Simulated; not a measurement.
# KTe3Ni, PBEsol: a self-consistent calculation at fixed positions

Program: an electronic-structure code (development build), plane waves with its own PAW datasets. The cell is a known structure type with other elements put in, then strained and with its atoms displaced. It was generated, and needn't be a real material.

## Input

Lengths are in Å, energies in eV and positions fractional. Keys for the starting density, mixing and convergence are left out.

```yaml
crystal:
  lattice:
    - [5.03291, 0.004896, -0.00367]
    - [0.004896, 5.054773, -0.016142]
    - [-0.00367, -0.016142, 5.060597]
  atoms:
    - { symbol: K, position: [0.019322, 0.983797, 0.978253] }
    - { symbol: Te, position: [0.983021, 0.503916, 0.46251] }
    - { symbol: Te, position: [0.504628, 0.043947, 0.490931] }
    - { symbol: Te, position: [0.545406, 0.495609, 0.016544] }
    - { symbol: Ni, position: [0.505439, 0.524249, 0.481428] }
kpoints:
  mp_grid: { grid: [4, 4, 4], shift: [0.0, 0.5, 0.0] }
magnetization:
  spin_polarized: false
scf:
  occupations: { method: fermi_dirac }
  lower_state_search: "off"
hamiltonian:
  pseudopotentials: { kind: paw }
  xc: pbesol
basis:
  ecutwfc: 420
```

## Result

- Free energy: -28026.1809 eV per cell, -5605.2362 eV per atom (its zero depends on the PAW datasets)
- Energy extrapolated to zero smearing: -28026.1213 eV per cell
- Valence electrons: 75
- k-points at the start of the run: 32
- Spin: not polarised

Electrons near each atom are the smooth valence density's integral over a sphere (radii in Å: K 1.40, Te 1.40, Ni 1.38). The spheres may overlap, only waves up to 11 Å⁻¹ are summed, and the values aren't ionic charges.

| Atom | Electrons |
|---|---|
| K 1 | 7.87 |
| Te 2 | 14.13 |
| Te 3 | 14.12 |
| Te 4 | 14.13 |
| Ni 5 | 18.07 |

Long-wave Fourier components of the smooth valence density, as its integral over the cell times exp(-iG·r), in electrons:

| h k l | d, Å | Re | Im |
|---|---|---|---|
| 0 0 1 | 5.061 | -21.7 | -6.02 |
| 0 1 0 | 5.055 | -22.3 | -0.41 |
| 1 0 0 | 5.033 | -21.6 | 5.09 |
| 0 1 -1 | 3.588 | 9.45 | -4.77 |
| 1 0 -1 | 3.571 | 9.52 | -1.28 |
| 1 1 0 | 3.570 | 9.59 | -3.22 |
| 1 0 1 | 3.566 | 11.0 | 2.07 |
| 0 1 1 | 3.565 | 9.51 | 6.25 |
| 1 -1 0 | 3.563 | 9.28 | -6.88 |
| 1 1 -1 | 2.925 | 18.6 | -2.76 |
| 1 -1 1 | 2.918 | 17.3 | -1.24 |
| 1 1 1 | 2.909 | 17.4 | -1.13 |
| 1 -1 -1 | 2.909 | 18.0 | -2.81 |
| 0 0 2 | 2.530 | 38.8 | 6.92 |

This state isn't known to be the ground state.
